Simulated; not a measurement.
# Cs2Co2Cd6, PBE0: a self-consistent calculation at fixed positions

Program: an electronic-structure code (development build), plane waves with its own PAW datasets. The cell is a known structure type with other elements put in, at an estimated volume. It was generated, and needn't be a real material.

## Input

Lengths are in Å, energies in eV and positions fractional. Keys for the starting density, mixing and convergence are left out.

```yaml
crystal:
  lattice:
    - [7.008885, 0.0, 0.0]
    - [-3.504443, 6.069874, 0.0]
    - [0.0, 0.0, 5.869853]
  atoms:
    - { symbol: Cs, position: [0.3333, 0.6667, 0.75] }
    - { symbol: Cs, position: [0.6666, 0.3333, 0.25] }
    - { symbol: Co, position: [0.0, 0.0, 0.0] }
    - { symbol: Co, position: [0.0, 0.0, 0.5] }
    - { symbol: Cd, position: [0.1545, 0.8455, 0.25] }
    - { symbol: Cd, position: [0.309, 0.1545, 0.75] }
    - { symbol: Cd, position: [0.1545, 0.309, 0.25] }
    - { symbol: Cd, position: [0.8455, 0.1545, 0.75] }
    - { symbol: Cd, position: [0.691, 0.8455, 0.25] }
    - { symbol: Cd, position: [0.8455, 0.691, 0.75] }
kpoints:
  mp_grid: { grid: [2, 2, 2], shift: [0, 0, 0] }
magnetization:
  spin_polarized: false
scf:
  occupations: { method: methfessel_paxton, width: 0.048 }
hamiltonian:
  pseudopotentials: { kind: paw }
  xc: pbe0
basis:
  ecutwfc: 420
```

## Result

The hybrid ran on the mesh above. Its free energy and density were then corrected to a 3×3×3 mesh, by adding the change that a PBE run showed between the two meshes.

- Free energy: -71136.2280 eV per cell, -7113.6228 eV per atom (its zero depends on the PAW datasets)
- Valence electrons: 172
- k-points at the start of the run: 6
- Spin: not polarised

Electrons near each atom are the smooth valence density's integral over a sphere (radii in Å: Cs 1.40, Co 1.39, Cd 1.40). The spheres may overlap, only waves up to 11 Å⁻¹ are summed, and the values aren't ionic charges.

| Atom | Electrons |
|---|---|
| Cs 1 | 6.75 |
| Cs 2 | 6.75 |
| Co 3 | 17.24 |
| Co 4 | 17.24 |
| Cd 5 | 18.88 |
| Cd 6 | 18.88 |
| Cd 7 | 18.88 |
| Cd 8 | 18.88 |
| Cd 9 | 18.88 |
| Cd 10 | 18.88 |

Long-wave Fourier components of the smooth valence density, as its integral over the cell times exp(-iG·r), in electrons:

| h k l | d, Å | Re | Im |
|---|---|---|---|
| 0 1 0 | 6.070 | 52.5 | 0.00 |
| 1 0 0 | 6.070 | 52.5 | 0.00 |
| 1 -1 0 | 6.070 | 52.5 | 0.00 |
| 0 1 1 | 4.220 | 14.7 | 0.00 |
| 0 1 -1 | 4.220 | -14.7 | 0.00 |
| 1 0 1 | 4.220 | -14.6 | 0.00 |
| 1 0 -1 | 4.220 | 14.6 | 0.00 |
| 1 -1 1 | 4.220 | 14.6 | 0.00 |
| 1 -1 -1 | 4.220 | -14.6 | 0.00 |
| 1 1 0 | 3.504 | 7.20 | 0.00 |
| 1 -2 0 | 3.504 | 7.20 | 0.00 |
| 2 -1 0 | 3.504 | 7.30 | 0.00 |
| 0 2 0 | 3.035 | -17.4 | 0.00 |
| 2 0 0 | 3.035 | -17.3 | 0.00 |

This state isn't known to be the ground state.
